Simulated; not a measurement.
# ReBr6K2, PBE: a self-consistent calculation at fixed positions

Program: an electronic-structure code (development build), plane waves with its own PAW datasets. The cell is strained, with displaced atoms. It was generated, and needn't be a real material.

## Input

Lengths are in Å, energies in eV and positions fractional. Keys for the starting density, mixing and convergence are left out.

```yaml
crystal:
  lattice:
    - [0.022907, 5.059925, 5.182866]
    - [5.131471, 0.020454, 5.18532]
    - [5.218832, 5.149739, -0.066907]
  atoms:
    - { symbol: Re, position: [0.071379, 0.00454, 0.986147] }
    - { symbol: Br, position: [0.792338, 0.256904, 0.21404] }
    - { symbol: Br, position: [0.201911, 0.733937, 0.25272] }
    - { symbol: Br, position: [0.252931, 0.753253, 0.756151] }
    - { symbol: Br, position: [0.756166, 0.268262, 0.76122] }
    - { symbol: Br, position: [0.220576, 0.23416, 0.724214] }
    - { symbol: Br, position: [0.74383, 0.757703, 0.21359] }
    - { symbol: K, position: [0.252456, 0.225205, 0.291286] }
    - { symbol: K, position: [0.723458, 0.730551, 0.728974] }
kpoints:
  mp_grid: { grid: [3, 3, 3], shift: [0.5, 0.5, 0.0] }
magnetization:
  spin_polarized: false
scf:
  occupations: { method: fermi_dirac }
  lower_state_search: "off"
hamiltonian:
  pseudopotentials: { kind: paw }
  xc: pbe
basis:
  ecutwfc: 420
```

## Result

- Free energy: -30647.4799 eV per cell, -3405.2755 eV per atom (its zero depends on the PAW datasets)
- Energy extrapolated to zero smearing: -30647.3361 eV per cell
- Valence electrons: 75
- k-points at the start of the run: 14
- Spin: not polarised

Electrons near each atom are the smooth valence density's integral over a sphere (radii in Å: Re 1.40, Br 1.40, K 1.40). The spheres may overlap, only waves up to 11 Å⁻¹ are summed, and the values aren't ionic charges.

| Atom | Electrons |
|---|---|
| Re 1 | 14.16 |
| Br 2 | 6.13 |
| Br 3 | 6.42 |
| Br 4 | 6.13 |
| Br 5 | 6.06 |
| Br 6 | 6.60 |
| Br 7 | 6.02 |
| K 8 | 7.81 |
| K 9 | 7.81 |

Long-wave Fourier components of the smooth valence density, as the integral over the cell of the density times exp(-iG·r), in electrons:

| h k l | d, Å | Re | Im |
|---|---|---|---|
| 0 0 1 | 6.050 | 11.9 | 1.45 |
| 1 1 1 | 5.947 | 20.0 | -3.13 |
| 0 1 0 | 5.915 | 12.3 | -0.22 |
| 1 0 0 | 5.910 | 14.0 | -5.05 |
| 1 1 0 | 5.217 | 6.93 | -10.6 |
| 0 1 1 | 5.162 | 8.13 | 0.74 |
| 1 0 1 | 5.093 | 7.81 | -2.64 |
| 1 0 -1 | 3.692 | 12.5 | 0.33 |
| 0 1 -1 | 3.669 | 13.2 | 1.26 |
| 1 1 2 | 3.665 | 11.4 | 1.46 |
| 1 2 1 | 3.647 | 11.9 | -2.04 |
| 2 1 1 | 3.620 | 10.9 | -11.1 |
| 1 -1 0 | 3.588 | 12.7 | -4.25 |
| 1 1 -1 | 3.165 | 7.44 | -4.97 |

This state isn't known to be the ground state.
